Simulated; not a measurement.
# Sc2Sb2I2CH2, a composed functional: a self-consistent calculation at fixed positions

Program: an electronic-structure code (development build), plane waves with its own PAW datasets. The cell is a stack of two films. It was generated, and needn't be a real material.

## Input

Lengths are in Å, energies in eV and positions fractional. Keys for the starting density, mixing and convergence are left out.

```yaml
crystal:
  lattice:
    - [6.734919, 0.083236, 0.080864]
    - [0.353958, -4.131331, 0.087676]
    - [0.093177, -0.155405, 7.86952]
  atoms:
    - { symbol: Sc, position: [0.338928, 0.807477, 0.203128] }
    - { symbol: Sc, position: [0.839034, 0.798979, 0.214718] }
    - { symbol: Sb, position: [0.587196, 0.316328, 0.06489] }
    - { symbol: Sb, position: [0.085838, 0.320308, 0.342954] }
    - { symbol: I, position: [0.076679, 0.75435, 0.746846] }
    - { symbol: I, position: [0.578788, 0.915008, 0.891801] }
    - { symbol: C, position: [0.779276, 0.70069, 0.691758] }
    - { symbol: H, position: [0.744414, 0.800378, 0.564248] }
    - { symbol: H, position: [0.784069, 0.476626, 0.68564] }
kpoints:
  mp_grid: { grid: [3, 4, 3], shift: [0.5, 0.0, 0.0] }
magnetization:
  spin_polarized: false
scf:
  occupations: { method: fermi_dirac, width: 0.0127 }
  lower_state_search: "off"
hamiltonian:
  pseudopotentials: { kind: paw }
  xc: { exchange: r2scan, correlation: pbesol }
basis:
  ecutwfc: 500
```

## Result

- Free energy: -32658.4434 eV per cell, -3628.7159 eV per atom (its zero depends on the PAW datasets)
- Energy extrapolated to zero smearing: -32658.4434 eV per cell
- Valence electrons: 92
- k-points at the start of the run: 19
- Spin: not polarised

Electrons near each atom are the smooth valence density's integral over a sphere (radii in Å: Sc 1.40, Sb 1.40, I 1.40, C 1.06, H 0.66). The spheres may overlap, only waves up to 11 Å⁻¹ are summed, and the values aren't ionic charges.

| Atom | Electrons |
|---|---|
| Sc 1 | 9.50 |
| Sc 2 | 9.47 |
| Sb 3 | 13.82 |
| Sb 4 | 13.29 |
| I 5 | 15.17 |
| I 6 | 15.63 |
| C 7 | 4.44 |
| H 8 | 0.88 |
| H 9 | 1.12 |

Long-wave Fourier components of the smooth valence density, as its integral over the cell times exp(-iG·r), in electrons:

| h k l | d, Å | Re | Im |
|---|---|---|---|
| 0 0 1 | 7.863 | 19.2 | -6.11 |
| 1 0 0 | 6.716 | 1.23 | 5.42 |
| 1 0 1 | 5.160 | -30.2 | 12.5 |
| 1 0 -1 | 5.056 | -21.2 | 11.1 |
| 0 1 0 | 4.133 | 5.50 | 16.8 |
| 0 0 2 | 3.932 | -22.2 | 2.77 |
| 0 1 1 | 3.720 | -8.56 | 9.02 |
| 1 1 0 | 3.639 | -10.1 | 8.75 |
| 0 1 -1 | 3.599 | 24.2 | -3.14 |
| 1 0 2 | 3.424 | -16.7 | 13.7 |
| 1 -1 0 | 3.411 | -8.32 | -2.45 |
| 1 1 1 | 3.363 | -6.06 | 6.89 |
| 1 0 -2 | 3.363 | -26.7 | 5.14 |
| 2 0 0 | 3.358 | 11.8 | -22.3 |

This state isn't known to be the ground state.
